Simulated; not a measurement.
# B2Y2Au2, r2SCAN: a self-consistent calculation at fixed positions

Program: an electronic-structure code (development build), plane waves with its own PAW datasets. The cell is a known structure type with other elements put in, at an estimated volume. It was generated, and needn't be a real material.

## Input

Lengths are in Å, energies in eV and positions fractional. Keys for the starting density, mixing and convergence are left out.

```yaml
crystal:
  lattice:
    - [4.04851, 0.0, 0.0]
    - [-2.024255, 3.506115, 0.0]
    - [0.0, 0.0, 7.124547]
  atoms:
    - { symbol: B, position: [0.3333, 0.6667, 0.775] }
    - { symbol: B, position: [0.6666, 0.3333, 0.275] }
    - { symbol: "Y", position: [0.0, 0.0, 0.0] }
    - { symbol: "Y", position: [0.0, 0.0, 0.5] }
    - { symbol: Au, position: [0.3333, 0.6667, 0.234] }
    - { symbol: Au, position: [0.6666, 0.3333, 0.734] }
kpoints:
  mp_grid: { grid: [5, 5, 3], shift: [0.0, 0.0, 0.5] }
magnetization:
  spin_polarized: false
scf:
  occupations: { method: gaussian, width: 0.0151 }
  lower_state_search: "off"
hamiltonian:
  pseudopotentials: { kind: paw }
  xc: r2scan
basis:
  ecutwfc: 500
```

## Result

- Free energy: -34361.5612 eV per cell, -5726.9269 eV per atom (its zero depends on the PAW datasets)
- Energy extrapolated to zero smearing: -34361.5609 eV per cell
- Valence electrons: 66
- k-points at the start of the run: 24
- Spin: not polarised

Electrons near each atom are the smooth valence density's integral over a sphere (radii in Å: B 1.15, Y 1.40, Au 1.40). The spheres may overlap, only waves up to 11 Å⁻¹ are summed, and the values aren't ionic charges.

| Atom | Electrons |
|---|---|
| B 1 | 2.57 |
| B 2 | 2.57 |
| Y 3 | 8.91 |
| Y 4 | 8.91 |
| Au 5 | 18.18 |
| Au 6 | 18.18 |

Long-wave Fourier components of the smooth valence density, as its integral over the cell times exp(-iG·r), in electrons:

| h k l | d, Å | Re | Im |
|---|---|---|---|
| 0 0 2 | 3.562 | -17.0 | -4.24 |
| 0 1 0 | 3.506 | -2.61 | 0.00 |
| 1 0 0 | 3.506 | -2.62 | 0.00 |
| 1 -1 0 | 3.506 | -2.62 | 0.00 |
| 0 1 1 | 3.146 | 18.5 | 2.57 |
| 0 1 -1 | 3.146 | -18.5 | 2.57 |
| 1 0 1 | 3.146 | -18.5 | -2.58 |
| 1 0 -1 | 3.146 | 18.5 | -2.57 |
| 1 -1 1 | 3.146 | 18.5 | 2.58 |
| 1 -1 -1 | 3.146 | -18.5 | 2.57 |
| 0 1 2 | 2.499 | 18.6 | 1.62 |
| 0 1 -2 | 2.499 | 18.6 | -1.62 |
| 1 0 2 | 2.499 | 18.6 | 1.63 |
| 1 0 -2 | 2.499 | 18.6 | -1.62 |

This state isn't known to be the ground state.
